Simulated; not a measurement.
# SnNbRhH4PdBi2, a composed functional: a self-consistent calculation at fixed positions

Program: an electronic-structure code (development build), plane waves with its own PAW datasets. The cell is a stack of two films. It was generated, and needn't be a real material.

## Input

Lengths are in Å, energies in eV and positions fractional. Keys for the starting density, mixing and convergence are left out.

```yaml
crystal:
  lattice:
    - [4.792881, -0.000513, 0.00177]
    - [-2.275307, 4.214222, -0.002573]
    - [0.003122, -0.003472, 8.465663]
  atoms:
    - { symbol: Sn, position: [0.241399, 0.625796, 0.162349] }
    - { symbol: Nb, position: [0.586156, 0.295818, 0.084462] }
    - { symbol: Rh, position: [0.927607, 0.968437, 0.24397] }
    - { symbol: H, position: [0.730093, 0.606514, 0.794921] }
    - { symbol: H, position: [0.301576, 0.17943, 0.799318] }
    - { symbol: H, position: [0.464116, 0.012981, 0.523223] }
    - { symbol: H, position: [0.899182, 0.444567, 0.521466] }
    - { symbol: Pd, position: [0.597253, 0.31711, 0.657438] }
    - { symbol: Bi, position: [0.966182, 0.985021, 0.497472] }
    - { symbol: Bi, position: [0.254631, 0.673234, 0.825088] }
kpoints:
  mp_grid: { grid: [4, 4, 2], shift: [0.0, 0.5, 0.0] }
magnetization:
  spin_polarized: false
scf:
  occupations: { method: fermi_dirac, width: 0.0581 }
  lower_state_search: "off"
hamiltonian:
  pseudopotentials: { kind: paw }
  xc: { exchange: { rpw86: 0.48, rpbe: 0.52 }, correlation: pbe }
basis:
  ecutwfc: 420
```

## Result

- Free energy: -49003.3749 eV per cell, -4900.3375 eV per atom (its zero depends on the PAW datasets)
- Energy extrapolated to zero smearing: -49003.3378 eV per cell
- Valence electrons: 96
- k-points at the start of the run: 16
- Spin: not polarised

Electrons near each atom are the smooth valence density's integral over a sphere (radii in Å: Sn 1.40, Nb 1.40, Rh 1.40, H 0.66, Pd 1.40, Bi 1.40). The spheres may overlap, only waves up to 11 Å⁻¹ are summed, and the values aren't ionic charges.

| Atom | Electrons |
|---|---|
| Sn 1 | 12.41 |
| Nb 2 | 11.06 |
| Rh 3 | 16.61 |
| H 4 | 0.65 |
| H 5 | 0.64 |
| H 6 | 0.65 |
| H 7 | 0.65 |
| Pd 8 | 17.58 |
| Bi 9 | 13.17 |
| Bi 10 | 12.76 |

Long-wave Fourier components of the smooth valence density, as its integral over the cell times exp(-iG·r), in electrons:

| h k l | d, Å | Re | Im |
|---|---|---|---|
| 0 0 1 | 8.466 | -0.54 | -4.84 |
| 0 0 2 | 4.233 | -14.8 | -22.0 |
| 1 0 0 | 4.217 | 2.58 | 0.51 |
| 0 1 0 | 4.214 | 2.80 | -2.05 |
| 1 -1 0 | 4.115 | 1.12 | -7.64 |
| 1 0 1 | 3.775 | -7.35 | -30.3 |
| 1 0 -1 | 3.774 | -10.5 | 5.93 |
| 0 1 -1 | 3.774 | -21.1 | 21.2 |
| 0 1 1 | 3.771 | -6.67 | -7.51 |
| 1 -1 1 | 3.702 | -2.84 | -8.78 |
| 1 -1 -1 | 3.699 | -27.6 | 18.8 |
| 1 0 2 | 2.988 | 7.58 | 17.0 |
| 0 1 -2 | 2.988 | 18.8 | -14.7 |
| 1 0 -2 | 2.987 | -9.42 | -8.15 |

This state isn't known to be the ground state.
